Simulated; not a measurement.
# Fe4H4O8, r2SCAN: a self-consistent calculation at fixed positions

Program: an electronic-structure code (development build), plane waves with its own PAW datasets. The cell is strained, with displaced atoms. It was generated, and needn't be a real material.

## Input

Lengths are in Å, energies in eV and positions fractional. Keys for the starting density, mixing and convergence are left out.

```yaml
crystal:
  lattice:
    - [10.220538, -0.004857, 0.10391]
    - [-0.001476, 3.048401, -0.049831]
    - [0.048006, -0.075752, 4.507456]
  atoms:
    - { symbol: Fe, position: [0.146162, 0.262334, 0.940637] }
    - { symbol: Fe, position: [0.349541, 0.751689, 0.439498] }
    - { symbol: Fe, position: [0.648822, 0.248608, 0.556934] }
    - { symbol: Fe, position: [0.858592, 0.751171, 0.043471] }
    - { symbol: H, position: [0.894917, 0.23831, 0.607352] }
    - { symbol: H, position: [0.600125, 0.747486, 0.102074] }
    - { symbol: H, position: [0.396279, 0.256878, 0.886971] }
    - { symbol: H, position: [0.103436, 0.733342, 0.403838] }
    - { symbol: O, position: [0.805857, 0.267035, 0.288745] }
    - { symbol: O, position: [0.695119, 0.758491, 0.801882] }
    - { symbol: O, position: [0.301568, 0.252025, 0.214449] }
    - { symbol: O, position: [0.196447, 0.738059, 0.713194] }
    - { symbol: O, position: [0.954007, 0.263984, 0.790923] }
    - { symbol: O, position: [0.549622, 0.750413, 0.314457] }
    - { symbol: O, position: [0.455483, 0.265452, 0.685166] }
    - { symbol: O, position: [0.058071, 0.738722, 0.187041] }
kpoints:
  mp_grid: { grid: [2, 6, 4], shift: [0.0, 0.5, 0.5] }
magnetization:
  spin_polarized: false
scf:
  occupations: { method: fermi_dirac }
  lower_state_search: "off"
hamiltonian:
  pseudopotentials: { kind: paw }
  xc: r2scan
basis:
  ecutwfc: 500
```

## Result

- Free energy: -22550.4812 eV per cell, -1409.4051 eV per atom (its zero depends on the PAW datasets)
- Energy extrapolated to zero smearing: -22550.2729 eV per cell
- Valence electrons: 116
- k-points at the start of the run: 24
- Spin: not polarised

Electrons near each atom are the smooth valence density's integral over a sphere (radii in Å: Fe 1.40, H 0.66, O 0.95). The spheres may overlap, only waves up to 11 Å⁻¹ are summed, and the values aren't ionic charges.

| Atom | Electrons |
|---|---|
| Fe 1 | 16.16 |
| Fe 2 | 16.04 |
| Fe 3 | 15.96 |
| Fe 4 | 15.89 |
| H 5 | 0.89 |
| H 6 | 0.82 |
| H 7 | 0.80 |
| H 8 | 0.79 |
| O 9 | 5.65 |
| O 10 | 5.66 |
| O 11 | 5.67 |
| O 12 | 5.69 |
| O 13 | 5.80 |
| O 14 | 5.75 |
| O 15 | 5.75 |
| O 16 | 5.76 |

Long-wave Fourier components of the smooth valence density, as the integral over the cell of the density times exp(-iG·r), in electrons:

| h k l | d, Å | Re | Im |
|---|---|---|---|
| 1 0 0 | 10.219 | 0.86 | -0.69 |
| 2 0 0 | 5.109 | -13.4 | -0.89 |
| 0 0 1 | 4.505 | -0.05 | 1.15 |
| 1 0 1 | 4.154 | 31.8 | 1.10 |
| 1 0 -1 | 4.091 | 34.4 | -0.82 |
| 2 0 1 | 3.414 | 16.0 | 0.36 |
| 3 0 0 | 3.406 | 0.03 | 1.47 |
| 2 0 -1 | 3.345 | -14.9 | -0.71 |
| 0 1 0 | 3.047 | -2.42 | 0.07 |
| 1 -1 0 | 2.920 | -1.90 | 0.93 |
| 1 1 0 | 2.920 | -0.48 | 1.19 |
| 3 0 1 | 2.745 | -29.9 | -0.80 |
| 3 0 -1 | 2.690 | -29.5 | 0.41 |
| 2 -1 0 | 2.618 | 18.6 | 0.52 |

This state isn't known to be the ground state. Spin polarisation was switched off, and a magnetic state may lie much lower.
